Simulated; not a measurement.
# LaRu2Si2, a composed functional: a self-consistent calculation at fixed positions

Program: an electronic-structure code (development build), plane waves with its own PAW datasets. The cell is a known structure type with other elements put in, then strained and with its atoms displaced. It was generated, and needn't be a real material.

## Input

Lengths are in Å, energies in eV and positions fractional. Keys for the starting density, mixing and convergence are left out.

```yaml
crystal:
  lattice:
    - [0.027458, 4.237809, -0.011693]
    - [4.112043, 0.027458, 0.032337]
    - [2.032465, 2.146116, -4.767911]
  atoms:
    - { symbol: La, position: [0.032839, 0.020403, 0.018477] }
    - { symbol: Ru, position: [0.754637, 0.208721, 0.541199] }
    - { symbol: Ru, position: [0.272139, 0.833658, 0.5095] }
    - { symbol: Si, position: [0.394316, 0.420089, 0.213578] }
    - { symbol: Si, position: [0.614934, 0.633636, 0.733205] }
kpoints:
  mp_grid: { grid: [5, 5, 4], shift: [0.0, 0.5, 0.5] }
magnetization:
  spin_polarized: false
scf:
  occupations: { method: gaussian, width: 0.1518 }
  lower_state_search: "off"
hamiltonian:
  pseudopotentials: { kind: paw }
  xc: { exchange: { b88: 0.27, slater: 0.73 }, correlation: pbesol }
basis:
  ecutwfc: 420
```

## Result

- Free energy: -18848.9797 eV per cell, -3769.7959 eV per atom (its zero depends on the PAW datasets)
- Energy extrapolated to zero smearing: -18848.9628 eV per cell
- Valence electrons: 51
- k-points at the start of the run: 50
- Spin: not polarised

Electrons near each atom are the smooth valence density's integral over a sphere (radii in Å: La 1.40, Ru 1.40, Si 1.40). The spheres may overlap, only waves up to 11 Å⁻¹ are summed, and the values aren't ionic charges.

| Atom | Electrons |
|---|---|
| La 1 | 8.36 |
| Ru 2 | 15.53 |
| Ru 3 | 15.51 |
| Si 4 | 3.75 |
| Si 5 | 4.40 |

Long-wave Fourier components of the smooth valence density, as its integral over the cell times exp(-iG·r), in electrons:

| h k l | d, Å | Re | Im |
|---|---|---|---|
| 0 0 1 | 4.778 | -18.1 | 3.36 |
| 1 0 1 | 3.882 | 1.95 | -1.99 |
| 1 0 0 | 3.865 | 1.46 | -1.01 |
| 0 1 0 | 3.798 | 11.7 | -1.42 |
| 0 1 1 | 3.755 | -3.34 | 0.55 |
| 1 1 1 | 2.970 | -11.1 | 4.91 |
| 1 -1 0 | 2.932 | -12.0 | -0.86 |
| 1 0 2 | 2.553 | 5.57 | -1.90 |
| 1 0 -1 | 2.539 | 6.05 | -0.18 |
| 0 1 -1 | 2.537 | -4.14 | -0.43 |
| 1 1 0 | 2.531 | 17.0 | -4.12 |
| 1 -1 1 | 2.516 | 17.1 | -2.09 |
| 1 1 2 | 2.514 | 15.6 | -9.41 |
| 0 1 2 | 2.499 | 6.06 | -2.20 |

This state isn't known to be the ground state.
